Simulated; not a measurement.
# Cs2PtCl4, PBE: a self-consistent calculation at fixed positions

Program: an electronic-structure code (development build), plane waves with its own PAW datasets. The cell is a known structure type with other elements put in, then strained and with its atoms displaced. It was generated, and needn't be a real material.

## Input

Lengths are in Å, energies in eV and positions fractional. Keys for the starting density, mixing and convergence are left out.

```yaml
crystal:
  lattice:
    - [7.334249, 0.123424, -0.068449]
    - [0.123424, 7.500624, 0.015608]
    - [-0.04319, 0.009848, 4.683626]
  atoms:
    - { symbol: Cs, position: [0.005224, 0.499012, 0.461913] }
    - { symbol: Cs, position: [0.496718, 0.01446, 0.487675] }
    - { symbol: Pt, position: [0.991491, 0.984573, 0.036175] }
    - { symbol: Cl, position: [0.220641, 0.210935, 0.026683] }
    - { symbol: Cl, position: [0.769073, 0.24996, 0.9716] }
    - { symbol: Cl, position: [0.757791, 0.804458, 0.960086] }
    - { symbol: Cl, position: [0.267195, 0.811232, 0.965046] }
kpoints:
  mp_grid: { grid: [3, 3, 4], shift: [0.0, 0.0, 0.5] }
magnetization:
  spin_polarized: false
scf:
  occupations: { method: fermi_dirac }
  lower_state_search: "off"
hamiltonian:
  pseudopotentials: { kind: paw }
  xc: pbe
basis:
  ecutwfc: 420
```

## Result

- Free energy: -28191.2650 eV per cell, -4027.3236 eV per atom (its zero depends on the PAW datasets)
- Energy extrapolated to zero smearing: -28191.2645 eV per cell
- Valence electrons: 64
- k-points at the start of the run: 18
- Spin: not polarised

Electrons near each atom are the smooth valence density's integral over a sphere (radii in Å: Cs 1.40, Pt 1.40, Cl 1.28). The spheres may overlap, only waves up to 11 Å⁻¹ are summed, and the values aren't ionic charges.

| Atom | Electrons |
|---|---|
| Cs 1 | 6.68 |
| Cs 2 | 6.71 |
| Pt 3 | 16.90 |
| Cl 4 | 6.23 |
| Cl 5 | 6.17 |
| Cl 6 | 6.31 |
| Cl 7 | 6.22 |

Long-wave Fourier components of the smooth valence density, as the integral over the cell of the density times exp(-iG·r), in electrons:

| h k l | d, Å | Re | Im |
|---|---|---|---|
| 0 1 0 | 7.497 | 22.5 | 0.21 |
| 1 0 0 | 7.330 | 17.9 | 0.59 |
| 1 1 0 | 5.331 | 2.98 | -0.71 |
| 1 -1 0 | 5.156 | 3.01 | -0.69 |
| 0 0 1 | 4.683 | 24.1 | -2.44 |
| 1 0 -1 | 3.980 | 15.7 | 4.73 |
| 0 1 1 | 3.980 | 15.3 | -0.54 |
| 0 1 -1 | 3.964 | 18.7 | 2.68 |
| 1 0 1 | 3.913 | 12.3 | -2.79 |
| 0 2 0 | 3.749 | 5.80 | 5.63 |
| 2 0 0 | 3.665 | 3.70 | 2.10 |
| 1 1 -1 | 3.536 | 19.5 | -1.00 |
| 1 1 1 | 3.501 | 19.9 | -1.46 |
| 1 -1 -1 | 3.495 | 19.8 | 2.93 |

This state isn't known to be the ground state.
